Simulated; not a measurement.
# ScSi2, HSE06: a self-consistent calculation at fixed positions

Program: an electronic-structure code (development build), plane waves with its own PAW datasets. The cell is strained, with displaced atoms. It was generated, and needn't be a real material.

## Input

Lengths are in Å, energies in eV and positions fractional. Keys for the starting density, mixing and convergence are left out.

```yaml
crystal:
  lattice:
    - [3.598745, 0.004251, -0.003228]
    - [-1.795691, 3.141086, -0.024563]
    - [-0.003419, -0.032018, 3.854878]
  atoms:
    - { symbol: Sc, position: [0.012249, 0.05972, 0.025469] }
    - { symbol: Si, position: [0.296727, 0.650184, 0.510366] }
    - { symbol: Si, position: [0.679641, 0.352775, 0.476717] }
kpoints:
  mp_grid: { grid: [4, 4, 3], shift: [0, 0, 0] }
magnetization:
  spin_polarized: false
scf:
  occupations: { method: fermi_dirac }
hamiltonian:
  pseudopotentials: { kind: paw }
  xc: hse06
basis:
  ecutwfc: 420
```

## Result

The hybrid ran on the mesh above. Its free energy and density were then corrected to a 6×6×5 mesh, by adding the change that a PBE run showed between the two meshes.

- Free energy: -3407.9263 eV per cell, -1135.9754 eV per atom (its zero depends on the PAW datasets)
- Valence electrons: 19
- k-points at the start of the run: 26
- Spin: not polarised

Electrons near each atom are the smooth valence density's integral over a sphere (radii in Å: Sc 1.40, Si 1.40). The spheres may overlap, only waves up to 11 Å⁻¹ are summed, and the values aren't ionic charges.

| Atom | Electrons |
|---|---|
| Sc 1 | 9.76 |
| Si 2 | 4.41 |
| Si 3 | 4.42 |

Long-wave Fourier components of the smooth valence density, as its integral over the cell times exp(-iG·r), in electrons:

| h k l | d, Å | Re | Im |
|---|---|---|---|
| 0 0 1 | 3.854 | 3.70 | -1.39 |
| 0 1 0 | 3.143 | 4.54 | -2.44 |
| 1 0 0 | 3.126 | 5.66 | -0.59 |
| 1 -1 0 | 3.120 | 4.86 | 1.84 |
| 0 1 -1 | 2.456 | 5.85 | -1.13 |
| 1 0 -1 | 2.440 | 5.32 | 0.44 |
| 1 -1 1 | 2.433 | 5.55 | 0.76 |
| 1 -1 -1 | 2.417 | 5.17 | 2.28 |
| 1 0 1 | 2.417 | 5.31 | -1.16 |
| 0 1 1 | 2.416 | 4.88 | -2.58 |
| 0 0 2 | 1.927 | 3.63 | -1.15 |
| 1 1 0 | 1.812 | 2.89 | -1.54 |
| 1 -2 0 | 1.809 | 2.49 | 2.14 |
| 2 -1 0 | 1.799 | 3.05 | 0.70 |

This state isn't known to be the ground state.
